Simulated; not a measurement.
# Ni2Sn2F12Cu2K2Te2, r2SCAN: a self-consistent calculation at fixed positions

Program: an electronic-structure code (development build), plane waves with its own PAW datasets. The cell is a stack of two films. It was generated, and needn't be a real material.

## Input

Lengths are in Å, energies in eV and positions fractional. Keys for the starting density, mixing and convergence are left out.

```yaml
crystal:
  lattice:
    - [4.750281, -0.009136, 0.006983]
    - [2.367226, 4.126063, -0.081725]
    - [0.028799, -0.405824, 19.362559]
  atoms:
    - { symbol: Ni, position: [0.813421, 0.138259, 0.085289] }
    - { symbol: Ni, position: [0.456103, 0.775352, 0.359315] }
    - { symbol: Sn, position: [0.175943, 0.455137, 0.232313] }
    - { symbol: Sn, position: [0.805536, 0.141842, 0.504014] }
    - { symbol: F, position: [0.8292, 0.525972, 0.025341] }
    - { symbol: F, position: [0.518099, 0.174251, 0.286356] }
    - { symbol: F, position: [0.446881, 0.070076, 0.042421] }
    - { symbol: F, position: [0.024035, 0.819772, 0.299031] }
    - { symbol: F, position: [0.212938, 0.785623, 0.043686] }
    - { symbol: F, position: [0.853268, 0.463954, 0.299371] }
    - { symbol: F, position: [0.825346, 0.721824, 0.173207] }
    - { symbol: F, position: [0.485735, 0.442463, 0.431393] }
    - { symbol: F, position: [0.230987, 0.113306, 0.151574] }
    - { symbol: F, position: [0.864881, 0.780194, 0.431881] }
    - { symbol: F, position: [0.430026, 0.55617, 0.166781] }
    - { symbol: F, position: [0.098616, 0.194007, 0.416572] }
    - { symbol: Cu, position: [0.448353, 0.493437, 0.731754] }
    - { symbol: Cu, position: [0.766036, 0.79385, 0.93637] }
    - { symbol: K, position: [0.081855, 0.181732, 0.831908] }
    - { symbol: K, position: [0.104705, 0.224198, 0.622481] }
    - { symbol: Te, position: [0.401862, 0.530252, 0.924748] }
    - { symbol: Te, position: [0.806932, 0.845725, 0.716678] }
kpoints:
  mp_grid: { grid: [5, 4, 1], shift: [0.0, 0.5, 0.0] }
magnetization:
  spin_polarized: false
scf:
  occupations: { method: gaussian, width: 0.0416 }
  lower_state_search: "off"
hamiltonian:
  pseudopotentials: { kind: paw }
  xc: r2scan
basis:
  ecutwfc: 500
```

## Result

- Free energy: -63814.4917 eV per cell, -2900.6587 eV per atom (its zero depends on the PAW datasets)
- Energy extrapolated to zero smearing: -63814.4767 eV per cell
- Valence electrons: 236
- k-points at the start of the run: 10
- Spin: not polarised

Electrons near each atom are the smooth valence density's integral over a sphere (radii in Å: Ni 1.38, Sn 1.40, F 0.96, Cu 1.40, K 1.40, Te 1.40). The spheres may overlap, only waves up to 11 Å⁻¹ are summed, and the values aren't ionic charges.

| Atom | Electrons |
|---|---|
| Ni 1 | 16.82 |
| Ni 2 | 16.85 |
| Sn 3 | 13.00 |
| Sn 4 | 12.16 |
| F 5 | 6.62 |
| F 6 | 6.77 |
| F 7 | 6.57 |
| F 8 | 6.75 |
| F 9 | 6.60 |
| F 10 | 6.77 |
| F 11 | 6.74 |
| F 12 | 6.70 |
| F 13 | 6.66 |
| F 14 | 6.67 |
| F 15 | 6.72 |
| F 16 | 6.65 |
| Cu 17 | 18.26 |
| Cu 18 | 18.27 |
| K 19 | 7.89 |
| K 20 | 7.93 |
| Te 21 | 14.02 |
| Te 22 | 14.19 |

Long-wave Fourier components of the smooth valence density, as its integral over the cell times exp(-iG·r), in electrons:

| h k l | d, Å | Re | Im |
|---|---|---|---|
| 0 0 1 | 19.350 | 22.4 | -26.0 |
| 0 0 2 | 9.675 | -5.23 | 12.3 |
| 0 0 3 | 6.450 | 25.1 | -24.9 |
| 0 0 4 | 4.838 | 10.0 | 25.3 |
| 0 1 0 | 4.128 | -8.64 | 13.2 |
| 1 0 0 | 4.124 | -6.17 | 18.1 |
| 1 1 0 | 4.111 | 11.0 | 14.5 |
| 0 1 -1 | 4.072 | -1.82 | 16.2 |
| 1 0 1 | 4.053 | -10.1 | 0.31 |
| 1 1 -1 | 4.036 | 2.49 | 2.06 |
| 1 0 -1 | 4.014 | 5.70 | 11.3 |
| 1 1 1 | 4.006 | -17.4 | 17.6 |
| 0 1 1 | 4.003 | -3.80 | 6.71 |
| 0 0 5 | 3.870 | -30.3 | 16.6 |

This state isn't known to be the ground state.
